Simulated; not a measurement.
# BeSe, a composed functional: a self-consistent calculation at fixed positions

Program: an electronic-structure code (development build), plane waves with its own PAW datasets. The cell is a known structure type with other elements put in, at an estimated volume. It was generated, and needn't be a real material.

## Input

Lengths are in Å, energies in eV and positions fractional. Keys for the starting density, mixing and convergence are left out.

```yaml
crystal:
  lattice:
    - [0.0, 2.540375, 2.540375]
    - [2.540375, 0.0, 2.540375]
    - [2.540375, 2.540375, 0.0]
  atoms:
    - { symbol: Be, position: [0.0, 0.0, 0.0] }
    - { symbol: Se, position: [0.25, 0.25, 0.25] }
kpoints:
  mp_grid: { grid: [6, 6, 6], shift: [0.0, 0.0, 0.0] }
magnetization:
  spin_polarized: false
scf:
  occupations: { method: fermi_dirac, width: 0.0963 }
  lower_state_search: "off"
hamiltonian:
  pseudopotentials: { kind: paw }
  xc: { exchange: r2scan, correlation: pbe }
basis:
  ecutwfc: 500
```

## Result

- Free energy: -5573.0629 eV per cell, -2786.5314 eV per atom (its zero depends on the PAW datasets)
- Energy extrapolated to zero smearing: -5573.0629 eV per cell
- Valence electrons: 18
- k-points at the start of the run: 16
- Spin: not polarised

Electrons near each atom are the smooth valence density's integral over a sphere (radii in Å: Be 1.31, Se 1.40). The spheres may overlap, only waves up to 11 Å⁻¹ are summed, and the values aren't ionic charges.

| Atom | Electrons |
|---|---|
| Be 1 | 2.23 |
| Se 2 | 15.37 |

Long-wave Fourier components of the smooth valence density, as its integral over the cell times exp(-iG·r), in electrons:

| h k l | d, Å | Re | Im |
|---|---|---|---|
| 0 0 1 | 2.933 | 0.52 | -10.8 |
| 0 1 0 | 2.933 | 0.52 | -10.8 |
| 1 0 0 | 2.933 | 0.52 | -10.8 |
| 1 1 1 | 2.933 | 0.52 | 10.8 |
| 0 1 1 | 2.540 | -9.39 | 0.00 |
| 1 0 1 | 2.540 | -9.39 | 0.00 |
| 1 1 0 | 2.540 | -9.39 | 0.00 |
| 0 1 -1 | 1.796 | 6.89 | 0.00 |
| 1 0 -1 | 1.796 | 6.89 | 0.00 |
| 1 1 2 | 1.796 | 6.89 | 0.00 |
| 1 2 1 | 1.796 | 6.89 | 0.00 |
| 1 -1 0 | 1.796 | 6.89 | 0.00 |
| 2 1 1 | 1.796 | 6.89 | 0.00 |
| 0 1 2 | 1.532 | -0.12 | 5.68 |

This state isn't known to be the ground state.
